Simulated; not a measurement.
# Hg2Ba2Pb2, PBE: a self-consistent calculation at fixed positions

Program: an electronic-structure code (development build), plane waves with its own PAW datasets. The cell is a known structure type with other elements put in, at an estimated volume. It was generated, and needn't be a real material.

## Input

Lengths are in Å, energies in eV and positions fractional. Keys for the starting density, mixing and convergence are left out.

```yaml
crystal:
  lattice:
    - [4.8961, 0.0, 0.0]
    - [-2.44805, 4.240152, 0.0]
    - [0.0, 0.0, 9.789179]
  atoms:
    - { symbol: Hg, position: [0.3333, 0.6667, 0.25] }
    - { symbol: Hg, position: [0.6666, 0.3333, 0.75] }
    - { symbol: Ba, position: [0.0, 0.0, 0.0] }
    - { symbol: Ba, position: [0.0, 0.0, 0.5] }
    - { symbol: Pb, position: [0.3333, 0.6667, 0.75] }
    - { symbol: Pb, position: [0.6666, 0.3333, 0.25] }
kpoints:
  mp_grid: { grid: [4, 4, 2], shift: [0.0, 0.0, 0.5] }
magnetization:
  spin_polarized: false
scf:
  occupations: { method: fermi_dirac }
  lower_state_search: "off"
hamiltonian:
  pseudopotentials: { kind: paw }
  xc: pbe
basis:
  ecutwfc: 420
```

## Result

- Free energy: -63341.4307 eV per cell, -10556.9051 eV per atom (its zero depends on the PAW datasets)
- Energy extrapolated to zero smearing: -63341.3973 eV per cell
- Valence electrons: 88
- k-points at the start of the run: 7
- Spin: not polarised

Electrons near each atom are the smooth valence density's integral over a sphere (radii in Å: Hg 1.40, Ba 1.40, Pb 1.40). The spheres may overlap, only waves up to 11 Å⁻¹ are summed, and the values aren't ionic charges.

| Atom | Electrons |
|---|---|
| Hg 1 | 18.68 |
| Hg 2 | 18.68 |
| Ba 3 | 7.35 |
| Ba 4 | 7.35 |
| Pb 5 | 12.18 |
| Pb 6 | 12.18 |

Long-wave Fourier components of the smooth valence density, as the integral over the cell of the density times exp(-iG·r), in electrons:

| h k l | d, Å | Re | Im |
|---|---|---|---|
| 0 0 2 | 4.895 | -42.1 | 0.00 |
| 0 1 0 | 4.240 | -14.7 | 0.00 |
| 1 0 0 | 4.240 | -14.7 | -0.01 |
| 1 -1 0 | 4.240 | -14.7 | -0.01 |
| 0 1 1 | 3.891 | 9.44 | 0.00 |
| 0 1 -1 | 3.891 | -9.44 | 0.00 |
| 1 0 1 | 3.891 | -9.44 | 0.00 |
| 1 0 -1 | 3.891 | 9.44 | 0.00 |
| 1 -1 1 | 3.891 | 9.44 | 0.00 |
| 1 -1 -1 | 3.891 | -9.44 | 0.00 |
| 0 1 2 | 3.205 | 28.8 | 0.00 |
| 0 1 -2 | 3.205 | 28.8 | 0.00 |
| 1 0 2 | 3.205 | 28.8 | 0.01 |
| 1 0 -2 | 3.205 | 28.8 | 0.01 |

This state isn't known to be the ground state.
